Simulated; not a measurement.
# Ba2Si2Zn2, r2SCAN: a self-consistent calculation at fixed positions

Program: an electronic-structure code (development build), plane waves with its own PAW datasets. The cell is a slab in vacuum. It was generated, and needn't be a real material.

## Input

Lengths are in Å, energies in eV and positions fractional. Keys for the starting density, mixing and convergence are left out.

```yaml
crystal:
  lattice:
    - [4.335808, 0.0, 0.0]
    - [0.214704, -9.584411, 0.0]
    - [0.0, 0.0, 13.921675]
  atoms:
    - { symbol: Ba, position: [0.4309, 0.024879, 0.231489] }
    - { symbol: Ba, position: [0.447883, 0.463227, 0.225122] }
    - { symbol: Si, position: [0.462487, 0.24865, 0.064143] }
    - { symbol: Si, position: [0.948998, 0.750558, 0.141055] }
    - { symbol: Zn, position: [0.443995, 0.759291, 0.046549] }
    - { symbol: Zn, position: [0.906871, 0.250587, 0.133448] }
kpoints:
  mp_grid: { grid: [4, 2, 1], shift: [0.0, 0.5, 0.0] }
magnetization:
  spin_polarized: false
scf:
  occupations: { method: gaussian, width: 0.1458 }
  lower_state_search: "off"
hamiltonian:
  pseudopotentials: { kind: paw }
  xc: r2scan
basis:
  ecutwfc: 500
```

## Result

- Free energy: -19855.0165 eV per cell, -3309.1694 eV per atom (its zero depends on the PAW datasets)
- Energy extrapolated to zero smearing: -19854.9802 eV per cell
- Valence electrons: 52
- k-points at the start of the run: 4
- Spin: not polarised

Electrons near each atom are the smooth valence density's integral over a sphere (radii in Å: Ba 1.40, Si 1.40, Zn 1.40). The spheres may overlap, only waves up to 11 Å⁻¹ are summed, and the values aren't ionic charges.

| Atom | Electrons |
|---|---|
| Ba 1 | 7.34 |
| Ba 2 | 7.37 |
| Si 3 | 3.24 |
| Si 4 | 3.01 |
| Zn 5 | 11.00 |
| Zn 6 | 11.45 |

Long-wave Fourier components of the smooth valence density, as its integral over the cell times exp(-iG·r), in electrons:

| h k l | d, Å | Re | Im |
|---|---|---|---|
| 0 0 1 | 13.922 | 27.9 | -35.1 |
| 0 1 0 | 9.584 | 0.78 | -3.42 |
| 0 1 1 | 7.894 | -6.56 | 1.37 |
| 0 1 -1 | 7.894 | 7.25 | 2.04 |
| 0 0 2 | 6.961 | -5.48 | -27.3 |
| 0 1 2 | 5.632 | -4.49 | 10.1 |
| 0 1 -2 | 5.632 | 5.05 | 9.81 |
| 0 2 0 | 4.792 | -14.2 | 2.08 |
| 0 0 3 | 4.641 | -8.16 | -5.92 |
| 0 2 1 | 4.531 | -17.1 | 4.10 |
| 0 2 -1 | 4.531 | -19.4 | -1.39 |
| 1 0 0 | 4.335 | -11.1 | -1.72 |
| 0 1 3 | 4.177 | 3.65 | 12.4 |
| 0 1 -3 | 4.177 | -1.78 | 12.6 |

This state isn't known to be the ground state.
